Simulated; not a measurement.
# TiS6Mn, r2SCAN: a self-consistent calculation at fixed positions

Program: an electronic-structure code (development build), plane waves with its own PAW datasets. The cell is a known structure type with other elements put in, at an estimated volume. It was generated, and needn't be a real material.

## Input

Lengths are in Å, energies in eV and positions fractional. Keys for the starting density, mixing and convergence are left out.

```yaml
crystal:
  lattice:
    - [6.08762, 0.0, 0.0]
    - [-3.04381, 5.272039, 0.0]
    - [0.0, -3.514689, 5.238629]
  atoms:
    - { symbol: Ti, position: [0.0, 0.0, 0.0], spin: 1.0 }
    - { symbol: S, position: [0.245, 0.9, 0.76] }
    - { symbol: S, position: [0.86, 0.105, 0.76] }
    - { symbol: S, position: [0.655, 0.515, 0.76] }
    - { symbol: S, position: [0.755, 0.1, 0.24] }
    - { symbol: S, position: [0.14, 0.895, 0.24] }
    - { symbol: S, position: [0.345, 0.485, 0.24] }
    - { symbol: Mn, position: [0.5, 0.0, 0.5], spin: 4.5 }
kpoints:
  mp_grid: { grid: [4, 4, 4], shift: [0.0, 0.0, 0.5] }
magnetization:
  spin_polarized: true
scf:
  occupations: { method: cold, width: 0.0112 }
hamiltonian:
  pseudopotentials: { kind: paw }
  xc: r2scan
basis:
  ecutwfc: 500
```

## Result

- Free energy: -11843.9762 eV per cell, -1480.4970 eV per atom (its zero depends on the PAW datasets)
- Energy extrapolated to zero smearing: -11843.9762 eV per cell
- Valence electrons: 63
- k-points at the start of the run: 32 (the crystal's symmetry wasn't imposed)
- Spin: collinear
- Total spin moment of the cell: about -0.9 μB

Electrons near each atom are the smooth valence density's integral over a sphere (radii in Å: Ti 1.40, S 1.32, Mn 1.40). The spheres may overlap, only waves up to 11 Å⁻¹ are summed, and the values aren't ionic charges. The spin moments are the program's own, from other spheres that don't overlap.

| Atom | Electrons | Spin moment, μB |
|---|---|---|
| Ti 1 | 12.00 | 0.17 |
| S 2 | 5.25 | -0.47 |
| S 3 | 5.25 | -0.47 |
| S 4 | 5.25 | -0.47 |
| S 5 | 5.25 | -0.47 |
| S 6 | 5.25 | -0.47 |
| S 7 | 5.25 | -0.47 |
| Mn 8 | 14.63 | 3.12 |

Long-wave Fourier components of the smooth valence density, as its integral over the cell times exp(-iG·r), in electrons:

| h k l | d, Å | Re | Im |
|---|---|---|---|
| 0 0 1 | 5.239 | -1.34 | 0.00 |
| 0 1 -1 | 4.998 | -2.09 | 0.00 |
| 1 0 0 | 4.998 | -2.09 | 0.00 |
| 1 -1 0 | 4.998 | -2.09 | 0.00 |
| 0 1 0 | 4.378 | 26.2 | 0.00 |
| 1 0 -1 | 4.378 | 26.2 | 0.00 |
| 1 -1 1 | 4.378 | 26.2 | 0.00 |
| 1 0 1 | 3.150 | 14.8 | 0.00 |
| 1 -1 -1 | 3.150 | 14.8 | 0.00 |
| 0 1 -2 | 3.150 | 14.8 | 0.00 |
| 1 1 -1 | 3.044 | 10.8 | 0.00 |
| 1 -2 1 | 3.044 | 10.8 | 0.00 |
| 2 -1 0 | 3.044 | 10.8 | 0.00 |
| 0 1 1 | 2.700 | -3.10 | 0.00 |

This state isn't known to be the ground state.
